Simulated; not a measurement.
# Rb2Gd2Cd2As6, PBE: a self-consistent calculation at fixed positions

Program: an electronic-structure code (development build), plane waves with its own PAW datasets. The cell is a known structure type with other elements put in, then strained and with its atoms displaced. It was generated, and needn't be a real material.

## Input

Lengths are in Å, energies in eV and positions fractional. Keys for the starting density, mixing and convergence are left out.

```yaml
crystal:
  lattice:
    - [4.097723, -0.014055, -0.068707]
    - [2.074999, -7.418634, 0.052885]
    - [0.179952, 0.12286, -10.889366]
  atoms:
    - { symbol: Rb, position: [0.746517, 0.500487, 0.747391] }
    - { symbol: Rb, position: [0.217102, 0.505328, 0.247538] }
    - { symbol: Gd, position: [0.969238, 0.005376, 0.495731] }
    - { symbol: Gd, position: [0.082607, 0.937146, 0.001876] }
    - { symbol: Cd, position: [0.394716, 0.067421, 0.75127] }
    - { symbol: Cd, position: [0.553596, 0.891687, 0.223521] }
    - { symbol: As, position: [0.359476, 0.249874, 0.532147] }
    - { symbol: As, position: [0.665056, 0.758075, 0.025634] }
    - { symbol: As, position: [0.589385, 0.764824, 0.458827] }
    - { symbol: As, position: [0.30508, 0.267557, 0.950373] }
    - { symbol: As, position: [0.033876, 0.933927, 0.766666] }
    - { symbol: As, position: [0.979693, 0.162975, 0.234643] }
kpoints:
  mp_grid: { grid: [5, 3, 2], shift: [0.0, 0.5, 0.5] }
magnetization:
  spin_polarized: false
scf:
  occupations: { method: fermi_dirac }
  lower_state_search: "off"
hamiltonian:
  pseudopotentials: { kind: paw }
  xc: pbe
basis:
  ecutwfc: 420
```

## Result

- Free energy: -70830.8886 eV per cell, -5902.5741 eV per atom (its zero depends on the PAW datasets)
- Energy extrapolated to zero smearing: -70830.1794 eV per cell
- Valence electrons: 184
- k-points at the start of the run: 15
- Spin: not polarised

Electrons near each atom are the smooth valence density's integral over a sphere (radii in Å: Rb 1.40, Gd 1.40, Cd 1.40, As 1.40). The spheres may overlap, only waves up to 11 Å⁻¹ are summed, and the values aren't ionic charges.

| Atom | Electrons |
|---|---|
| Rb 1 | 7.47 |
| Rb 2 | 7.49 |
| Gd 3 | 15.99 |
| Gd 4 | 16.25 |
| Cd 5 | 19.39 |
| Cd 6 | 18.93 |
| As 7 | 13.97 |
| As 8 | 14.47 |
| As 9 | 14.00 |
| As 10 | 13.79 |
| As 11 | 14.82 |
| As 12 | 13.88 |

Long-wave Fourier components of the smooth valence density, as its integral over the cell times exp(-iG·r), in electrons:

| h k l | d, Å | Re | Im |
|---|---|---|---|
| 0 0 1 | 10.883 | 6.14 | 0.89 |
| 0 1 0 | 7.410 | 67.5 | 3.74 |
| 0 1 -1 | 6.192 | -13.0 | 2.12 |
| 0 1 1 | 6.060 | 15.6 | 14.9 |
| 0 0 2 | 5.441 | 3.25 | -0.34 |
| 0 1 -2 | 4.435 | -6.22 | 10.6 |
| 0 1 2 | 4.338 | -4.97 | 5.68 |
| 1 1 0 | 3.956 | -23.7 | -17.6 |
| 1 0 0 | 3.940 | -6.63 | -12.9 |
| 1 0 1 | 3.751 | 21.4 | -4.59 |
| 1 1 1 | 3.749 | -13.2 | -1.15 |
| 0 2 0 | 3.705 | 1.99 | 15.1 |
| 1 1 -1 | 3.687 | 3.43 | -6.05 |
| 1 0 -1 | 3.660 | -10.4 | -6.87 |

This state isn't known to be the ground state.
